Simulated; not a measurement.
# Ge2Zn4, PBE: a self-consistent calculation at fixed positions

Program: an electronic-structure code (development build), plane waves with its own PAW datasets. The cell is a known structure type with other elements put in, then strained and with its atoms displaced. It was generated, and needn't be a real material.

## Input

Lengths are in Å, energies in eV and positions fractional. Keys for the starting density, mixing and convergence are left out.

```yaml
crystal:
  lattice:
    - [-2.035504, 3.417193, 3.651806]
    - [4.112598, -0.007354, 0.032015]
    - [2.023712, 3.212421, -3.461956]
  atoms:
    - { symbol: Ge, position: [0.7865, 0.534814, 0.723198] }
    - { symbol: Ge, position: [0.215101, 0.479815, 0.278373] }
    - { symbol: Zn, position: [0.23365, 0.166804, 0.913356] }
    - { symbol: Zn, position: [0.590206, 0.163576, 0.271374] }
    - { symbol: Zn, position: [0.786465, 0.847736, 0.10667] }
    - { symbol: Zn, position: [0.374903, 0.83359, 0.73923] }
kpoints:
  mp_grid: { grid: [4, 5, 4], shift: [0.0, 0.5, 0.5] }
magnetization:
  spin_polarized: false
scf:
  occupations: { method: methfessel_paxton, width: 0.1877 }
  lower_state_search: "off"
hamiltonian:
  pseudopotentials: { kind: paw }
  xc: pbe
basis:
  ecutwfc: 420
```

## Result

- Free energy: -21864.1611 eV per cell, -3644.0269 eV per atom (its zero depends on the PAW datasets)
- Energy extrapolated to zero smearing: -21864.1611 eV per cell
- Valence electrons: 76
- k-points at the start of the run: 40
- Spin: not polarised

Electrons near each atom are the smooth valence density's integral over a sphere (radii in Å: Ge 1.40, Zn 1.40). The spheres may overlap, only waves up to 11 Å⁻¹ are summed, and the values aren't ionic charges.

| Atom | Electrons |
|---|---|
| Ge 1 | 12.69 |
| Ge 2 | 12.76 |
| Zn 3 | 11.60 |
| Zn 4 | 11.46 |
| Zn 5 | 11.43 |
| Zn 6 | 11.47 |

Long-wave Fourier components of the smooth valence density, as its integral over the cell times exp(-iG·r), in electrons:

| h k l | d, Å | Re | Im |
|---|---|---|---|
| 1 0 0 | 4.996 | -7.29 | -2.00 |
| 0 0 1 | 4.723 | 10.6 | -0.96 |
| 0 1 0 | 3.587 | -1.52 | 0.58 |
| 1 0 -1 | 3.568 | 1.67 | -1.42 |
| 1 -1 -1 | 3.539 | -2.65 | 0.58 |
| 1 -1 0 | 3.500 | -1.28 | -2.05 |
| 0 1 1 | 3.487 | 0.19 | -1.41 |
| 1 0 1 | 3.311 | 4.39 | -0.41 |
| 1 1 0 | 2.549 | -15.8 | 1.83 |
| 2 -1 -1 | 2.520 | -15.6 | 0.69 |
| 2 0 0 | 2.498 | -26.4 | 2.68 |
| 0 1 -1 | 2.478 | 17.2 | 0.26 |
| 1 1 1 | 2.463 | 27.6 | 0.91 |
| 2 -1 0 | 2.457 | 26.6 | 3.85 |

This state isn't known to be the ground state.
